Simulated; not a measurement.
# B4Pd2Cl2, a composed functional: a self-consistent calculation at fixed positions

Program: an electronic-structure code (development build), plane waves with its own PAW datasets. The cell is a known structure type with other elements put in, at an estimated volume. It was generated, and needn't be a real material.

## Input

Lengths are in Å, energies in eV and positions fractional. Keys for the starting density, mixing and convergence are left out.

```yaml
crystal:
  lattice:
    - [3.14067374, 0.0, 0.0]
    - [1.57033687, -4.63561848, 0.0]
    - [0.0, 0.0, -6.85401228]
  atoms:
    - { symbol: B, position: [0.61077, 0.77846, 0.94839] }
    - { symbol: B, position: [0.38923, 0.22154, 0.44839] }
    - { symbol: B, position: [0.38923, 0.22154, 0.05161] }
    - { symbol: B, position: [0.61077, 0.77846, 0.55161] }
    - { symbol: Pd, position: [0.08659, 0.82682, 0.75] }
    - { symbol: Pd, position: [0.91341, 0.17318, 0.25] }
    - { symbol: Cl, position: [0.8391, 0.3218, 0.75] }
    - { symbol: Cl, position: [0.1609, 0.6782, 0.25] }
kpoints:
  mp_grid: { grid: [6, 4, 3], shift: [0.0, 0.0, 0.5] }
magnetization:
  spin_polarized: false
scf:
  occupations: { method: gaussian, width: 0.1517 }
  lower_state_search: "off"
hamiltonian:
  pseudopotentials: { kind: paw }
  xc: { exchange: r2scan, correlation: pbe }
basis:
  ecutwfc: 500
```

## Result

- Free energy: -16752.4753 eV per cell, -2094.0594 eV per atom (its zero depends on the PAW datasets)
- Energy extrapolated to zero smearing: -16752.4598 eV per cell
- Valence electrons: 62
- k-points at the start of the run: 28
- Spin: not polarised

Electrons near each atom are the smooth valence density's integral over a sphere (radii in Å: B 1.15, Pd 1.40, Cl 1.28). The spheres may overlap, only waves up to 11 Å⁻¹ are summed, and the values aren't ionic charges.

| Atom | Electrons |
|---|---|
| B 1 | 2.55 |
| B 2 | 2.55 |
| B 3 | 2.55 |
| B 4 | 2.55 |
| Pd 5 | 17.85 |
| Pd 6 | 17.85 |
| Cl 7 | 6.34 |
| Cl 8 | 6.34 |

Long-wave Fourier components of the smooth valence density, as its integral over the cell times exp(-iG·r), in electrons:

| h k l | d, Å | Re | Im |
|---|---|---|---|
| 0 1 0 | 4.636 | 10.8 | 0.00 |
| 0 1 1 | 3.840 | -18.2 | 0.00 |
| 0 1 -1 | 3.840 | 18.2 | 0.00 |
| 0 0 2 | 3.427 | -28.7 | 0.00 |
| 1 0 0 | 2.975 | 19.6 | 0.00 |
| 1 1 0 | 2.975 | 19.6 | 0.00 |
| 0 1 2 | 2.756 | -6.59 | 0.00 |
| 0 1 -2 | 2.756 | -6.59 | 0.00 |
| 1 0 1 | 2.729 | 5.14 | 0.00 |
| 1 0 -1 | 2.729 | -5.14 | 0.00 |
| 1 1 1 | 2.729 | -5.15 | 0.00 |
| 1 1 -1 | 2.729 | 5.15 | 0.00 |
| 0 2 0 | 2.318 | -15.6 | 0.00 |
| 1 0 2 | 2.246 | -18.4 | 0.00 |

This state isn't known to be the ground state.
